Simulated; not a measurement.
# Ni2TaO3, PBE +U: a self-consistent calculation at fixed positions

Program: an electronic-structure code (development build), plane waves with its own PAW datasets. The cell is a known structure type with other elements put in, at an estimated volume. It was generated, and needn't be a real material.

## Input

Lengths are in Å, energies in eV and positions fractional. Keys for the starting density, mixing and convergence are left out.

```yaml
crystal:
  lattice:
    - [2.58914317, 4.48452598, 0.0]
    - [-2.58914317, 4.48452598, 0.0]
    - [0.0, 0.0, 3.48203487]
  atoms:
    - { symbol: Ni, position: [0.3333, 0.3334, 0.5], spin: 2.0 }
    - { symbol: Ni, position: [0.6666, 0.6667, 0.5], spin: -2.0 }
    - { symbol: Ta, position: [0.0, 0.0, 0.0] }
    - { symbol: O, position: [0.5, 0.5, 0.0] }
    - { symbol: O, position: [0.5, 0.0, 0.0] }
    - { symbol: O, position: [0.0, 0.5, 0.0] }
kpoints:
  mp_grid: { grid: [4, 4, 5], shift: [0.0, 0.0, 0.5] }
magnetization:
  spin_polarized: true
scf:
  occupations: { method: cold, width: 0.01 }
hamiltonian:
  pseudopotentials: { kind: paw }
  xc: pbe
  hubbard:
    projectors: all-electron-ortho-atomic
    sites: [{ species: Ni, l: d, u_eff: 1.88 }]
    double_counting: amf
basis:
  ecutwfc: 420
```

## Result

- Free energy: -23307.0909 eV per cell, -3884.5152 eV per atom (its zero depends on the PAW datasets)
- Energy extrapolated to zero smearing: -23307.0910 eV per cell
- Valence electrons: 67
- k-points at the start of the run: 42 (the crystal's symmetry wasn't imposed)
- Spin: collinear
- Total spin moment of the cell: about 0.0 μB

Electrons near each atom are the smooth valence density's integral over a sphere (radii in Å: Ni 1.38, Ta 1.40, O 0.95). The spheres may overlap, only waves up to 11 Å⁻¹ are summed, and the values aren't ionic charges. The spin moments are the program's own, from other spheres that don't overlap.

| Atom | Electrons | Spin moment, μB |
|---|---|---|
| Ni 1 | 16.94 | 1.36 |
| Ni 2 | 16.94 | -1.36 |
| Ta 3 | 10.39 | 0.01 |
| O 4 | 5.49 | 0.00 |
| O 5 | 5.49 | 0.00 |
| O 6 | 5.49 | 0.00 |

Long-wave Fourier components of the smooth valence density, as its integral over the cell times exp(-iG·r), in electrons:

| h k l | d, Å | Re | Im |
|---|---|---|---|
| 0 1 0 | 4.484 | -11.7 | 0.00 |
| 1 0 0 | 4.484 | -11.7 | 0.00 |
| 1 1 0 | 4.484 | -11.7 | 0.00 |
| 0 0 1 | 3.482 | -7.07 | 0.00 |
| 0 1 1 | 2.750 | 14.3 | 0.00 |
| 0 1 -1 | 2.750 | 14.3 | 0.00 |
| 1 0 1 | 2.750 | 14.3 | 0.00 |
| 1 0 -1 | 2.750 | 14.3 | 0.00 |
| 1 1 1 | 2.750 | 14.3 | 0.00 |
| 1 1 -1 | 2.750 | 14.3 | 0.00 |
| 1 -1 0 | 2.589 | 26.5 | 0.02 |
| 1 2 0 | 2.589 | 26.4 | -0.01 |
| 2 1 0 | 2.589 | 26.5 | 0.01 |
| 0 2 0 | 2.242 | 3.29 | 0.01 |

This state isn't known to be the ground state.
